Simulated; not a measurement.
# In2Sb4Se8Br2, r2SCAN: a self-consistent calculation at fixed positions

Program: an electronic-structure code (development build), plane waves with its own PAW datasets. The cell is strained, with displaced atoms. It was generated, and needn't be a real material.

## Input

Lengths are in Å, energies in eV and positions fractional. Keys for the starting density, mixing and convergence are left out.

```yaml
crystal:
  lattice:
    - [0.002312, 3.890778, -0.003538]
    - [10.093559, -1.939388, 0.00968]
    - [-4.628738, 1.951948, -10.214257]
  atoms:
    - { symbol: In, position: [0.306147, 0.120419, 0.466391] }
    - { symbol: In, position: [0.668316, 0.903484, 0.561406] }
    - { symbol: Sb, position: [0.038896, 0.33307, 0.228964] }
    - { symbol: Sb, position: [0.95002, 0.67608, 0.760094] }
    - { symbol: Sb, position: [0.286044, 0.698916, 0.09801] }
    - { symbol: Sb, position: [0.759363, 0.321986, 0.901711] }
    - { symbol: Se, position: [0.236552, 0.103288, 0.666126] }
    - { symbol: Se, position: [0.731367, 0.926763, 0.332467] }
    - { symbol: Se, position: [0.664025, 0.488505, 0.145019] }
    - { symbol: Se, position: [0.346658, 0.491822, 0.858354] }
    - { symbol: Se, position: [0.454608, 0.149286, 0.205539] }
    - { symbol: Se, position: [0.591748, 0.883549, 0.789872] }
    - { symbol: Se, position: [0.13448, 0.199695, 0.983822] }
    - { symbol: Se, position: [0.872797, 0.839969, 0.024293] }
    - { symbol: Br, position: [0.841661, 0.311104, 0.539772] }
    - { symbol: Br, position: [0.164187, 0.662438, 0.471407] }
kpoints:
  mp_grid: { grid: [5, 2, 2], shift: [0.5, 0.5, 0.5] }
magnetization:
  spin_polarized: false
scf:
  occupations: { method: fermi_dirac }
  lower_state_search: "off"
hamiltonian:
  pseudopotentials: { kind: paw }
  xc: r2scan
basis:
  ecutwfc: 500
```

## Result

- Free energy: -86635.9871 eV per cell, -5414.7492 eV per atom (its zero depends on the PAW datasets)
- Energy extrapolated to zero smearing: -86635.9857 eV per cell
- Valence electrons: 228
- k-points at the start of the run: 10
- Spin: not polarised

Electrons near each atom are the smooth valence density's integral over a sphere (radii in Å: In 1.40, Sb 1.40, Se 1.40, Br 1.40). The spheres may overlap, only waves up to 11 Å⁻¹ are summed, and the values aren't ionic charges.

| Atom | Electrons |
|---|---|
| In 1 | 11.61 |
| In 2 | 11.40 |
| Sb 3 | 13.07 |
| Sb 4 | 12.88 |
| Sb 5 | 12.93 |
| Sb 6 | 13.10 |
| Se 7 | 15.29 |
| Se 8 | 15.09 |
| Se 9 | 15.12 |
| Se 10 | 15.11 |
| Se 11 | 15.07 |
| Se 12 | 15.00 |
| Se 13 | 15.19 |
| Se 14 | 15.01 |
| Br 15 | 6.19 |
| Br 16 | 6.09 |

Long-wave Fourier components of the smooth valence density, as its integral over the cell times exp(-iG·r), in electrons:

| h k l | d, Å | Re | Im |
|---|---|---|---|
| 0 0 1 | 10.209 | 32.2 | 1.59 |
| 0 1 0 | 9.191 | 18.0 | -8.90 |
| 0 1 -1 | 8.903 | -19.6 | -2.56 |
| 0 1 1 | 5.750 | -47.3 | 1.10 |
| 0 1 -2 | 5.540 | 3.77 | 1.57 |
| 0 0 2 | 5.104 | -6.61 | -7.21 |
| 0 2 -1 | 5.043 | -20.7 | 10.3 |
| 0 2 0 | 4.595 | -11.3 | 7.01 |
| 0 2 -2 | 4.451 | 4.66 | -7.69 |
| 0 1 2 | 3.839 | 8.30 | -4.16 |
| 1 0 0 | 3.801 | -4.22 | 3.54 |
| 1 -1 1 | 3.801 | 9.83 | 6.63 |
| 0 1 -3 | 3.733 | -11.3 | 6.04 |
| 1 0 1 | 3.688 | 12.5 | 4.95 |

This state isn't known to be the ground state.
